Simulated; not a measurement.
# Yb2Ge4Be4, PBE +U: a self-consistent calculation at fixed positions

Program: an electronic-structure code (development build), plane waves with its own PAW datasets. The cell is a known structure type with other elements put in, at an estimated volume. It was generated, and needn't be a real material.

## Input

Lengths are in Å, energies in eV and positions fractional. Keys for the starting density, mixing and convergence are left out.

```yaml
crystal:
  lattice:
    - [0.0, 8.11860358, 0.0]
    - [4.05930179, 0.0, 0.0]
    - [2.02965039, 2.02965039, -4.73811029]
  atoms:
    - { symbol: Yb, position: [0.0, 0.0, 0.0] }
    - { symbol: Yb, position: [0.5, 0.0, 0.0] }
    - { symbol: Ge, position: [0.1875, 0.375, 0.25] }
    - { symbol: Ge, position: [0.6875, 0.375, 0.25] }
    - { symbol: Ge, position: [0.3125, 0.625, 0.75] }
    - { symbol: Ge, position: [0.8125, 0.625, 0.75] }
    - { symbol: Be, position: [0.375, 0.25, 0.5] }
    - { symbol: Be, position: [0.875, 0.25, 0.5] }
    - { symbol: Be, position: [0.125, 0.75, 0.5] }
    - { symbol: Be, position: [0.625, 0.75, 0.5] }
kpoints:
  mp_grid: { grid: [3, 5, 4], shift: [0.5, 0.5, 0.0] }
magnetization:
  spin_polarized: true
scf:
  occupations: { method: fermi_dirac }
hamiltonian:
  pseudopotentials: { kind: paw }
  xc: pbe
  hubbard:
    projectors: all-electron-ortho-atomic
    sites: [{ species: Yb, l: f, u_eff: 6.07 }]
basis:
  ecutwfc: 420
```

## Result

- Free energy: -45142.5035 eV per cell, -4514.2503 eV per atom (its zero depends on the PAW datasets)
- Energy extrapolated to zero smearing: -45142.4707 eV per cell
- Valence electrons: 112
- k-points at the start of the run: 31
- Spin: collinear, with every site's spin moment under 0.01 μB

Electrons near each atom are the smooth valence density's integral over a sphere (radii in Å: Yb 1.40, Ge 1.40, Be 1.31). The spheres may overlap, only waves up to 11 Å⁻¹ are summed, and the values aren't ionic charges.

| Atom | Electrons |
|---|---|
| Yb 1 | 22.22 |
| Yb 2 | 22.22 |
| Ge 3 | 13.28 |
| Ge 4 | 13.28 |
| Ge 5 | 13.28 |
| Ge 6 | 13.28 |
| Be 7 | 1.95 |
| Be 8 | 1.95 |
| Be 9 | 1.95 |
| Be 10 | 1.95 |

Long-wave Fourier components of the smooth valence density, as its integral over the cell times exp(-iG·r), in electrons:

| h k l | d, Å | Re | Im |
|---|---|---|---|
| 0 0 1 | 4.738 | 35.4 | 0.00 |
| 2 0 0 | 3.731 | 6.27 | 0.00 |
| 0 1 0 | 3.731 | 6.26 | 0.00 |
| 0 1 1 | 3.731 | 6.26 | 0.00 |
| 2 0 1 | 3.731 | 6.26 | 0.00 |
| 2 1 1 | 2.870 | 67.8 | 0.00 |
| 2 -1 0 | 2.870 | 67.8 | 0.00 |
| 2 0 -1 | 2.493 | 53.7 | 0.00 |
| 0 1 2 | 2.493 | 53.7 | 0.00 |
| 0 1 -1 | 2.493 | 53.7 | 0.00 |
| 2 0 2 | 2.493 | 53.7 | 0.00 |
| 2 1 0 | 2.455 | 29.9 | 0.00 |
| 2 -1 -1 | 2.455 | 29.9 | 0.00 |
| 2 -1 1 | 2.455 | 29.9 | 0.00 |

This state isn't known to be the ground state.
